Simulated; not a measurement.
# S4LiPZn, PBE: a self-consistent calculation at fixed positions

Program: an electronic-structure code (development build), plane waves with its own PAW datasets. The cell is a crystal's, with a point defect. It was generated, and needn't be a real material. It carries a charge of +2 e.

## Input

Lengths are in Å, energies in eV and positions fractional. Keys for the starting density, mixing and convergence are left out.

```yaml
crystal:
  lattice:
    - [0.03949, 5.635809, -0.021169]
    - [5.532629, 0.03949, -0.001642]
    - [2.787335, 2.854092, -4.339618]
  atoms:
    - { symbol: S, position: [0.721322, 0.258801, 0.498303] }
    - { symbol: Li, position: [0.523642, 0.563706, 0.961518] }
    - { symbol: S, position: [0.390362, 0.915037, 0.734287] }
    - { symbol: S, position: [0.091687, 0.121526, 0.291703] }
    - { symbol: S, position: [0.852876, 0.336484, 0.798708] }
    - { symbol: P, position: [0.687231, 0.56873, 0.252183] }
    - { symbol: Zn, position: [0.008489, 0.009453, 0.010718] }
kpoints:
  mp_grid: { grid: [4, 4, 4], shift: [0.0, 0.5, 0.5] }
magnetization:
  spin_polarized: false
scf:
  occupations: { method: gaussian, width: 0.1984 }
  lower_state_search: "off"
hamiltonian:
  pseudopotentials: { kind: paw }
  xc: pbe
total_charge: 2
basis:
  ecutwfc: 420
```

## Result

- Free energy: -7895.5734 eV per cell, -1127.9391 eV per atom (its zero depends on the PAW datasets)
- Energy extrapolated to zero smearing: -7895.5104 eV per cell
- Valence electrons: 42
- k-points at the start of the run: 32
- Spin: not polarised

Electrons near each atom are the smooth valence density's integral over a sphere (radii in Å: S 1.32, Li 1.40, P 1.39, Zn 1.40). The spheres may overlap, only waves up to 11 Å⁻¹ are summed, and the values aren't ionic charges.

| Atom | Electrons |
|---|---|
| S 1 | 6.07 |
| Li 2 | 3.10 |
| S 3 | 5.36 |
| S 4 | 5.08 |
| S 5 | 5.08 |
| P 6 | 5.00 |
| Zn 7 | 11.72 |

Long-wave Fourier components of the smooth valence density, as the integral over the cell of the density times exp(-iG·r), in electrons:

| h k l | d, Å | Re | Im |
|---|---|---|---|
| 1 0 1 | 4.739 | 8.89 | -6.53 |
| 1 0 0 | 4.707 | 8.59 | 5.12 |
| 0 1 1 | 4.663 | 5.97 | 4.02 |
| 0 1 0 | 4.660 | 9.21 | -6.74 |
| 0 0 1 | 4.328 | 7.82 | 0.72 |
| 1 1 1 | 3.976 | 8.89 | -3.27 |
| 1 -1 0 | 3.920 | 6.47 | -1.57 |
| 1 1 2 | 2.936 | 14.0 | 7.02 |
| 1 1 0 | 2.920 | 12.7 | -10.1 |
| 1 -1 1 | 2.913 | 10.4 | -6.94 |
| 1 -1 -1 | 2.898 | 11.8 | 9.22 |
| 2 0 1 | 2.818 | 4.10 | 0.35 |
| 0 2 1 | 2.766 | 4.20 | -2.60 |
| 1 0 2 | 2.576 | 4.36 | 1.01 |

This state isn't known to be the ground state.
